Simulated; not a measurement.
# SnRb2I6, PBE: a self-consistent calculation at fixed positions

Program: an electronic-structure code (development build), plane waves with its own PAW datasets. The cell is a slab in vacuum. It was generated, and needn't be a real material.

## Input

Lengths are in Å, energies in eV and positions fractional. Keys for the starting density, mixing and convergence are left out.

```yaml
crystal:
  lattice:
    - [7.867434, 0.0, 0.0]
    - [0.09842, 8.231846, 0.0]
    - [0.0, 0.0, 20.31804277]
  atoms:
    - { symbol: Sn, position: [0.39917, 0.665886, 0.57118992] }
    - { symbol: Rb, position: [0.331269, 0.122251, 0.41834738] }
    - { symbol: Rb, position: [0.831225, 0.608032, 0.42252965] }
    - { symbol: I, position: [0.613615, 0.898816, 0.58102962] }
    - { symbol: I, position: [0.872796, 0.14179, 0.41925168] }
    - { symbol: I, position: [0.143368, 0.403041, 0.58165262] }
    - { symbol: I, position: [0.348207, 0.621482, 0.43375599] }
    - { symbol: I, position: [0.573017, 0.37438, 0.55929426] }
    - { symbol: I, position: [0.130843, 0.855434, 0.57408814] }
kpoints:
  mp_grid: { grid: [3, 3, 1], shift: [0.5, 0.0, 0.0] }
magnetization:
  spin_polarized: false
scf:
  occupations: { method: fermi_dirac }
  lower_state_search: "off"
hamiltonian:
  pseudopotentials: { kind: paw }
  xc: pbe
efield:
  axis: 3
  dipole_correction: true
basis:
  ecutwfc: 420
```

## Result

- Free energy: -57641.7750 eV per cell, -6404.6417 eV per atom (its zero depends on the PAW datasets)
- Energy extrapolated to zero smearing: -57641.7339 eV per cell
- Valence electrons: 134
- k-points at the start of the run: 5
- Spin: not polarised

Electrons near each atom are the smooth valence density's integral over a sphere (radii in Å: Sn 1.40, Rb 1.40, I 1.40). The spheres may overlap, only waves up to 11 Å⁻¹ are summed, and the values aren't ionic charges.

| Atom | Electrons |
|---|---|
| Sn 1 | 12.28 |
| Rb 2 | 7.42 |
| Rb 3 | 7.42 |
| I 4 | 15.13 |
| I 5 | 15.08 |
| I 6 | 15.08 |
| I 7 | 15.13 |
| I 8 | 15.09 |
| I 9 | 15.14 |

Long-wave Fourier components of the smooth valence density, as its integral over the cell times exp(-iG·r), in electrons:

| h k l | d, Å | Re | Im |
|---|---|---|---|
| 0 0 1 | 20.318 | -118 | 12.8 |
| 0 0 2 | 10.159 | 74.9 | -22.2 |
| 0 1 0 | 8.232 | -9.96 | 10.3 |
| 1 0 0 | 7.867 | -13.4 | -15.5 |
| 0 1 1 | 7.630 | 1.57 | -12.2 |
| 0 1 -1 | 7.630 | 17.9 | -6.54 |
| 1 0 1 | 7.336 | 19.9 | 6.68 |
| 1 0 -1 | 7.336 | 5.79 | 20.9 |
| 0 0 3 | 6.773 | -19.8 | 26.2 |
| 0 1 2 | 6.396 | 4.41 | 11.4 |
| 0 1 -2 | 6.396 | -22.3 | 1.98 |
| 1 0 2 | 6.220 | -22.5 | 3.05 |
| 1 0 -2 | 6.220 | 0.53 | -21.7 |
| 1 1 0 | 5.722 | 26.4 | 3.46 |

This state isn't known to be the ground state.
